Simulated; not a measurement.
# Rb3Au3Sb2, r2SCAN: a self-consistent calculation at fixed positions

Program: an electronic-structure code (development build), plane waves with its own PAW datasets. The cell is disordered. It was generated, and needn't be a real material.

## Input

Lengths are in Å, energies in eV and positions fractional. Keys for the starting density, mixing and convergence are left out.

```yaml
crystal:
  lattice:
    - [7.767956, 0.47755, 0.25837]
    - [0.499809, 5.691728, -1.199599]
    - [0.392059, 1.346203, 6.204163]
  atoms:
    - { symbol: Rb, position: [0.427968, 0.796496, 0.415694] }
    - { symbol: Rb, position: [0.606533, 0.122536, 0.920509] }
    - { symbol: Rb, position: [0.139197, 0.287471, 0.746172] }
    - { symbol: Au, position: [0.248781, 0.358886, 0.230129] }
    - { symbol: Au, position: [0.751032, 0.599135, 0.706671] }
    - { symbol: Au, position: [0.282242, 0.761379, 0.936828] }
    - { symbol: Sb, position: [0.830332, 0.472162, 0.179194] }
    - { symbol: Sb, position: [0.961908, 0.957519, 0.184489] }
kpoints:
  mp_grid: { grid: [3, 3, 3], shift: [0.0, 0.5, 0.5] }
magnetization:
  spin_polarized: false
scf:
  occupations: { method: fermi_dirac }
  lower_state_search: "off"
hamiltonian:
  pseudopotentials: { kind: paw }
  xc: r2scan
basis:
  ecutwfc: 500
```

## Result

- Free energy: -62322.7446 eV per cell, -7790.3431 eV per atom (its zero depends on the PAW datasets)
- Energy extrapolated to zero smearing: -62322.6776 eV per cell
- Valence electrons: 114
- k-points at the start of the run: 14
- Spin: not polarised

Electrons near each atom are the smooth valence density's integral over a sphere (radii in Å: Rb 1.40, Au 1.40, Sb 1.40). The spheres may overlap, only waves up to 11 Å⁻¹ are summed, and the values aren't ionic charges.

| Atom | Electrons |
|---|---|
| Rb 1 | 7.48 |
| Rb 2 | 7.49 |
| Rb 3 | 7.49 |
| Au 4 | 17.78 |
| Au 5 | 17.73 |
| Au 6 | 17.78 |
| Sb 7 | 12.93 |
| Sb 8 | 12.95 |

Long-wave Fourier components of the smooth valence density, as its integral over the cell times exp(-iG·r), in electrons:

| h k l | d, Å | Re | Im |
|---|---|---|---|
| 1 0 0 | 7.668 | 8.50 | -6.62 |
| 0 0 1 | 6.324 | 24.0 | -10.7 |
| 0 1 0 | 5.782 | -17.8 | 9.60 |
| 1 0 1 | 5.155 | -6.78 | -21.5 |
| 1 1 0 | 4.957 | -5.30 | -15.6 |
| 1 0 -1 | 4.643 | 15.6 | 3.50 |
| 1 -1 0 | 4.338 | 3.39 | -1.39 |
| 0 1 -1 | 4.275 | 19.3 | 4.01 |
| 0 1 1 | 4.260 | -9.34 | -0.09 |
| 1 1 1 | 4.032 | 29.1 | 5.08 |
| 2 0 0 | 3.834 | -33.7 | 13.0 |
| 1 1 -1 | 3.783 | 0.15 | 10.4 |
| 1 -1 1 | 3.687 | -4.37 | -11.0 |
| 1 -1 -1 | 3.477 | -22.1 | 7.59 |

This state isn't known to be the ground state.
